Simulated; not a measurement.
# Ho2Bi2, a composed functional: a self-consistent calculation at fixed positions

Program: an electronic-structure code (development build), plane waves with its own PAW datasets. The cell is disordered. It was generated, and needn't be a real material.

## Input

Lengths are in Å, energies in eV and positions fractional. Keys for the starting density, mixing and convergence are left out.

```yaml
crystal:
  lattice:
    - [4.366913, -0.28787, 1.16753]
    - [-0.729916, 4.85541, 0.384116]
    - [0.325106, -0.184695, 6.327885]
  atoms:
    - { symbol: Ho, position: [0.53165, 0.870538, 0.030091] }
    - { symbol: Ho, position: [0.246468, 0.33742, 0.750607] }
    - { symbol: Bi, position: [0.939645, 0.916401, 0.460797] }
    - { symbol: Bi, position: [0.774485, 0.399115, 0.263114] }
kpoints:
  mp_grid: { grid: [4, 4, 3], shift: [0.5, 0.5, 0.0] }
magnetization:
  spin_polarized: false
scf:
  occupations: { method: fermi_dirac }
  lower_state_search: "off"
hamiltonian:
  pseudopotentials: { kind: paw }
  xc:
    exchange: { pbe: { weight: 1.0, kappa: 0.484, mu: 0.2284 } }
    correlation: pbe
basis:
  ecutwfc: 420
```

## Result

- Free energy: -47410.8272 eV per cell, -11852.7068 eV per atom (its zero depends on the PAW datasets)
- Energy extrapolated to zero smearing: -47410.1267 eV per cell
- Valence electrons: 72
- k-points at the start of the run: 24
- Spin: not polarised

Electrons near each atom are the smooth valence density's integral over a sphere (radii in Å: Ho 1.40, Bi 1.40). The spheres may overlap, only waves up to 11 Å⁻¹ are summed, and the values aren't ionic charges.

| Atom | Electrons |
|---|---|
| Ho 1 | 18.95 |
| Ho 2 | 18.92 |
| Bi 3 | 12.93 |
| Bi 4 | 12.98 |

Long-wave Fourier components of the smooth valence density, as its integral over the cell times exp(-iG·r), in electrons:

| h k l | d, Å | Re | Im |
|---|---|---|---|
| 0 0 1 | 5.996 | 4.92 | -0.66 |
| 0 1 0 | 4.812 | 3.52 | -3.20 |
| 1 0 0 | 4.214 | -4.22 | 1.27 |
| 1 0 1 | 4.130 | 2.88 | -2.11 |
| 0 1 1 | 3.963 | 13.7 | 2.53 |
| 0 1 -1 | 3.573 | -7.65 | 10.9 |
| 1 -1 0 | 3.559 | 7.29 | 13.0 |
| 1 -1 1 | 3.360 | -27.7 | 31.8 |
| 1 0 -1 | 3.020 | -42.9 | -0.69 |
| 0 0 2 | 2.998 | -1.79 | 0.04 |
| 1 1 1 | 2.948 | -29.3 | -27.1 |
| 1 0 2 | 2.929 | -8.87 | 19.3 |
| 1 1 0 | 2.886 | -14.1 | -1.76 |
| 1 -1 -1 | 2.829 | -2.99 | -3.33 |

This state isn't known to be the ground state.
